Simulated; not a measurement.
# Mo2Cl2Br8Fe2, r2SCAN: a self-consistent calculation at fixed positions

Program: an electronic-structure code (development build), plane waves with its own PAW datasets. The cell is a crystal's, with a point defect. It was generated, and needn't be a real material.

## Input

Lengths are in Å, energies in eV and positions fractional. Keys for the starting density, mixing and convergence are left out.

```yaml
crystal:
  lattice:
    - [8.732421, -0.054443, 0.00426]
    - [-0.054443, 8.58358, -0.00305]
    - [0.003243, -0.002322, 6.65562]
  atoms:
    - { symbol: Mo, position: [0.745515, 0.250703, 0.005046], spin: 2.0 }
    - { symbol: Cl, position: [0.247211, 0.748065, 0.006132] }
    - { symbol: Br, position: [0.251281, 0.956791, 0.209169] }
    - { symbol: Br, position: [0.539753, 0.248649, 0.199903] }
    - { symbol: Br, position: [0.252877, 0.536167, 0.215417] }
    - { symbol: Br, position: [0.961292, 0.243563, 0.208013] }
    - { symbol: Br, position: [0.752774, 0.0429, 0.793473] }
    - { symbol: Br, position: [0.042372, 0.750631, 0.797849] }
    - { symbol: Br, position: [0.752555, 0.454337, 0.797713] }
    - { symbol: Br, position: [0.461297, 0.751819, 0.791347] }
    - { symbol: Mo, position: [0.251991, 0.250273, 0.702481], spin: 2.0 }
    - { symbol: Cl, position: [0.750649, 0.750216, 0.292311] }
    - { symbol: Fe, position: [0.253057, 0.247667, 0.262114], spin: -4.0 }
    - { symbol: Fe, position: [0.743498, 0.751973, 0.721916], spin: -4.0 }
kpoints:
  mp_grid: { grid: [2, 2, 3], shift: [0.0, 0.0, 0.5] }
magnetization:
  spin_polarized: true
scf:
  occupations: { method: fermi_dirac }
hamiltonian:
  pseudopotentials: { kind: paw }
  xc: r2scan
basis:
  ecutwfc: 500
```

## Result

- Free energy: -43409.8680 eV per cell, -3100.7049 eV per atom (its zero depends on the PAW datasets)
- Energy extrapolated to zero smearing: -43409.7736 eV per cell
- Valence electrons: 130
- k-points at the start of the run: 8
- Spin: collinear
- Total spin moment of the cell: about -1.4 μB

Electrons near each atom are the smooth valence density's integral over a sphere (radii in Å: Mo 1.40, Cl 1.28, Br 1.40, Fe 1.40). The spheres may overlap, only waves up to 11 Å⁻¹ are summed, and the values aren't ionic charges. The spin moments are the program's own, from other spheres that don't overlap.

| Atom | Electrons | Spin moment, μB |
|---|---|---|
| Mo 1 | 13.16 | 1.19 |
| Cl 2 | 6.48 | -0.44 |
| Br 3 | 6.17 | -0.11 |
| Br 4 | 6.36 | 0.01 |
| Br 5 | 6.15 | -0.11 |
| Br 6 | 6.25 | 0.01 |
| Br 7 | 6.29 | 0.02 |
| Br 8 | 6.14 | -0.13 |
| Br 9 | 6.33 | 0.03 |
| Br 10 | 6.15 | -0.15 |
| Mo 11 | 12.17 | 3.89 |
| Cl 12 | 6.10 | -0.11 |
| Fe 13 | 15.14 | -3.31 |
| Fe 14 | 14.89 | -3.50 |

Long-wave Fourier components of the smooth valence density, as its integral over the cell times exp(-iG·r), in electrons:

| h k l | d, Å | Re | Im |
|---|---|---|---|
| 1 0 0 | 8.732 | -1.27 | -0.02 |
| 0 1 0 | 8.583 | 0.63 | -12.6 |
| 0 0 1 | 6.656 | 21.5 | 4.34 |
| 1 -1 0 | 6.160 | 17.8 | 0.05 |
| 1 1 0 | 6.083 | -17.4 | 0.29 |
| 1 0 1 | 5.296 | -26.5 | 6.38 |
| 1 0 -1 | 5.291 | 26.3 | 7.12 |
| 0 1 -1 | 5.261 | 26.3 | -5.50 |
| 0 1 1 | 5.258 | -26.3 | -5.56 |
| 1 -1 1 | 4.524 | -26.7 | 3.37 |
| 1 -1 -1 | 4.518 | -24.7 | -5.47 |
| 1 1 1 | 4.490 | 26.2 | -4.32 |
| 1 1 -1 | 4.490 | 25.3 | 5.35 |
| 2 0 0 | 4.366 | -58.8 | -0.70 |

A later search on this cell and these settings reached a state 5.4 meV per atom lower, so the state above isn't the ground state.
